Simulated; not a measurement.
# SeC4NO2H7, r2SCAN: a self-consistent calculation at fixed positions

Program: an electronic-structure code (development build), plane waves with its own PAW datasets. The system is an isolated atom, molecule or cluster in a periodic box.

## Input

Lengths are in Å, energies in eV and positions fractional. Keys for the starting density, mixing and convergence are left out.

```yaml
crystal:
  lattice:
    - [11.336138, 0.0, 0.0]
    - [0.0, 13.665345, 0.0]
    - [0.0, 0.0, 12.913684]
  atoms:
    - { symbol: Se, position: [0.488093473, 0.678440802, 0.611062196] }
    - { symbol: C, position: [0.441656391, 0.554929375, 0.537876536] }
    - { symbol: C, position: [0.476347528, 0.475989378, 0.60549262] }
    - { symbol: C, position: [0.584629736, 0.449310979, 0.621897839] }
    - { symbol: "N", position: [0.614249616, 0.364912802, 0.693067417] }
    - { symbol: O, position: [0.572406596, 0.290049783, 0.667586979] }
    - { symbol: O, position: [0.503055428, 0.549900136, 0.437344248] }
    - { symbol: C, position: [0.445923255, 0.475663859, 0.384227421] }
    - { symbol: H, position: [0.358687097, 0.709950217, 0.650760411] }
    - { symbol: H, position: [0.349645567, 0.559589523, 0.523248168] }
    - { symbol: H, position: [0.40687872, 0.439872303, 0.651899189] }
    - { symbol: H, position: [0.650354433, 0.483993772, 0.580513609] }
    - { symbol: H, position: [0.484430926, 0.462318023, 0.306932583] }
    - { symbol: H, position: [0.453388963, 0.404728443, 0.428296323] }
    - { symbol: H, position: [0.355833741, 0.493260946, 0.370184998] }
kpoints:
  mp_grid: { grid: [1, 1, 1], shift: [0.0, 0.0, 0.0] }
magnetization:
  spin_polarized: false
scf:
  occupations: { method: fixed }
  lower_state_search: "off"
hamiltonian:
  pseudopotentials: { kind: paw }
  xc: r2scan
basis:
  ecutwfc: 500
```

## Result

- Free energy: -8111.9758 eV per cell, -540.7984 eV per atom (its zero depends on the PAW datasets)
- Valence electrons: 56
- k-points at the start of the run: 1
- Spin: not polarised

Electrons near each atom are the smooth valence density's integral over a sphere (radii in Å: Se 1.40, C 1.06, N 1.02, O 0.95, H 0.66). The spheres may overlap, only waves up to 11 Å⁻¹ are summed, and the values aren't ionic charges.

| Atom | Electrons |
|---|---|
| Se 1 | 15.11 |
| C 2 | 4.61 |
| C 3 | 4.81 |
| C 4 | 4.77 |
| N 5 | 5.73 |
| O 6 | 6.04 |
| O 7 | 5.96 |
| C 8 | 4.85 |
| H 9 | 0.60 |
| H 10 | 0.93 |
| H 11 | 0.85 |
| H 12 | 0.94 |
| H 13 | 0.87 |
| H 14 | 0.85 |
| H 15 | 0.93 |

Long-wave Fourier components of the smooth valence density, as its integral over the cell times exp(-iG·r), in electrons:

| h k l | d, Å | Re | Im |
|---|---|---|---|
| 0 1 0 | 13.665 | -37.8 | 5.46 |
| 0 0 1 | 12.914 | -39.3 | 21.0 |
| 1 0 0 | 11.336 | -49.7 | 1.22 |
| 0 1 1 | 9.386 | 27.4 | -16.8 |
| 0 1 -1 | 9.386 | 27.9 | 1.35 |
| 1 1 0 | 8.725 | 40.5 | -6.01 |
| 1 -1 0 | 8.725 | 26.1 | 7.01 |
| 1 0 1 | 8.519 | 29.4 | -16.8 |
| 1 0 -1 | 8.519 | 41.2 | 19.3 |
| 1 1 1 | 7.229 | -23.2 | 19.8 |
| 1 1 -1 | 7.229 | -33.7 | -7.31 |
| 1 -1 1 | 7.229 | -18.3 | -8.03 |
| 1 -1 -1 | 7.229 | -23.4 | -10.9 |
| 0 2 0 | 6.833 | 5.68 | -4.57 |

This state isn't known to be the ground state.
